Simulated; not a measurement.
# ZrNi4Br, a composed functional: a self-consistent calculation at fixed positions

Program: an electronic-structure code (development build), plane waves with its own PAW datasets. The cell is a known structure type with other elements put in, at an estimated volume. It was generated, and needn't be a real material.

## Input

Lengths are in Å, energies in eV and positions fractional. Keys for the starting density, mixing and convergence are left out.

```yaml
crystal:
  lattice:
    - [0.0, 3.50155553, 3.50155553]
    - [3.50155553, 0.0, 3.50155553]
    - [3.50155553, 3.50155553, 0.0]
  atoms:
    - { symbol: Zr, position: [0.0, 0.0, 0.0] }
    - { symbol: Ni, position: [0.625, 0.625, 0.625] }
    - { symbol: Ni, position: [0.125, 0.625, 0.625] }
    - { symbol: Ni, position: [0.625, 0.625, 0.125] }
    - { symbol: Ni, position: [0.625, 0.125, 0.625] }
    - { symbol: Br, position: [0.25, 0.25, 0.25] }
kpoints:
  mp_grid: { grid: [5, 5, 5], shift: [0.0, 0.0, 0.0] }
magnetization:
  spin_polarized: false
scf:
  occupations: { method: cold, width: 0.0562 }
  lower_state_search: "off"
hamiltonian:
  pseudopotentials: { kind: paw }
  xc: { exchange: { b88: 0.72, pbe: 0.28 }, correlation: vwn5 }
basis:
  ecutwfc: 420
```

## Result

- Free energy: -30576.1423 eV per cell, -5096.0237 eV per atom (its zero depends on the PAW datasets)
- Energy extrapolated to zero smearing: -30576.1394 eV per cell
- Valence electrons: 91
- k-points at the start of the run: 10
- Spin: not polarised

Electrons near each atom are the smooth valence density's integral over a sphere (radii in Å: Zr 1.40, Ni 1.38, Br 1.40). The spheres may overlap, only waves up to 11 Å⁻¹ are summed, and the values aren't ionic charges.

| Atom | Electrons |
|---|---|
| Zr 1 | 9.81 |
| Ni 2 | 17.84 |
| Ni 3 | 17.84 |
| Ni 4 | 17.84 |
| Ni 5 | 17.84 |
| Br 6 | 6.08 |

Long-wave Fourier components of the smooth valence density, as its integral over the cell times exp(-iG·r), in electrons:

| h k l | d, Å | Re | Im |
|---|---|---|---|
| 0 1 0 | 4.043 | -13.9 | 17.5 |
| 1 0 0 | 4.043 | -13.9 | 17.5 |
| 0 0 1 | 4.043 | -13.9 | 17.5 |
| 1 1 1 | 4.043 | -13.9 | -17.5 |
| 1 1 0 | 3.502 | 3.30 | 0.00 |
| 0 1 1 | 3.502 | 3.30 | 0.00 |
| 1 0 1 | 3.502 | 3.30 | 0.00 |
| 1 -1 0 | 2.476 | 6.43 | 0.00 |
| 1 2 1 | 2.476 | 6.43 | 0.00 |
| 2 1 1 | 2.476 | 6.43 | 0.00 |
| 0 1 -1 | 2.476 | 6.43 | 0.00 |
| 1 0 -1 | 2.476 | 6.43 | 0.00 |
| 1 1 2 | 2.476 | 6.43 | 0.00 |
| 1 2 0 | 2.111 | 19.0 | 16.6 |

This state isn't known to be the ground state.
